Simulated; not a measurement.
# BaF2O8Zr, r2SCAN: a self-consistent calculation at fixed positions

Program: an electronic-structure code (development build), plane waves with its own PAW datasets. The cell is a known structure type with other elements put in, at an estimated volume. It was generated, and needn't be a real material.

## Input

Lengths are in Å, energies in eV and positions fractional. Keys for the starting density, mixing and convergence are left out.

```yaml
crystal:
  lattice:
    - [5.113515, 0.0, 0.0]
    - [-2.556757, 4.428434, 0.0]
    - [0.0, 0.0, 7.665124]
  atoms:
    - { symbol: Ba, position: [0.0, 0.0, 0.0] }
    - { symbol: F, position: [0.3333, 0.6667, 0.732] }
    - { symbol: F, position: [0.6667, 0.3333, 0.268] }
    - { symbol: O, position: [0.3333, 0.6667, 0.9298] }
    - { symbol: O, position: [0.6667, 0.3333, 0.0702] }
    - { symbol: Zr, position: [0.0, 0.0, 0.5] }
    - { symbol: O, position: [0.1745, 0.349, 0.6655] }
    - { symbol: O, position: [0.651, 0.8255, 0.6655] }
    - { symbol: O, position: [0.1745, 0.8255, 0.6655] }
    - { symbol: O, position: [0.349, 0.1745, 0.3345] }
    - { symbol: O, position: [0.8255, 0.651, 0.3345] }
    - { symbol: O, position: [0.8255, 0.1745, 0.3345] }
kpoints:
  mp_grid: { grid: [4, 4, 3], shift: [0.0, 0.0, 0.0] }
magnetization:
  spin_polarized: false
scf:
  occupations: { method: fermi_dirac }
  lower_state_search: "off"
hamiltonian:
  pseudopotentials: { kind: paw }
  xc: r2scan
basis:
  ecutwfc: 500
```

## Result

- Free energy: -16294.2618 eV per cell, -1357.8552 eV per atom (its zero depends on the PAW datasets)
- Energy extrapolated to zero smearing: -16294.2359 eV per cell
- Valence electrons: 84
- k-points at the start of the run: 17
- Spin: not polarised

Electrons near each atom are the smooth valence density's integral over a sphere (radii in Å: Ba 1.40, F 0.96, O 0.95, Zr 1.40). The spheres may overlap, only waves up to 11 Å⁻¹ are summed, and the values aren't ionic charges.

| Atom | Electrons |
|---|---|
| Ba 1 | 7.28 |
| F 2 | 6.89 |
| F 3 | 6.89 |
| O 4 | 5.49 |
| O 5 | 5.49 |
| Zr 6 | 10.80 |
| O 7 | 5.68 |
| O 8 | 5.68 |
| O 9 | 5.68 |
| O 10 | 5.68 |
| O 11 | 5.68 |
| O 12 | 5.68 |

Long-wave Fourier components of the smooth valence density, as its integral over the cell times exp(-iG·r), in electrons:

| h k l | d, Å | Re | Im |
|---|---|---|---|
| 0 0 1 | 7.665 | -10.9 | 0.00 |
| 0 1 0 | 4.428 | 6.33 | 0.00 |
| 1 0 0 | 4.428 | 6.33 | 0.00 |
| 1 -1 0 | 4.428 | 6.32 | 0.00 |
| 0 1 1 | 3.834 | -29.4 | 0.00 |
| 0 1 -1 | 3.834 | 13.5 | 0.00 |
| 1 0 1 | 3.834 | 13.5 | 0.00 |
| 1 0 -1 | 3.834 | -29.4 | 0.00 |
| 1 -1 1 | 3.834 | -29.4 | 0.00 |
| 1 -1 -1 | 3.834 | 13.5 | 0.00 |
| 0 0 2 | 3.833 | -6.72 | 0.00 |
| 0 1 2 | 2.898 | 12.5 | 0.00 |
| 0 1 -2 | 2.898 | 6.02 | 0.00 |
| 1 0 2 | 2.898 | 6.02 | 0.00 |

This state isn't known to be the ground state.
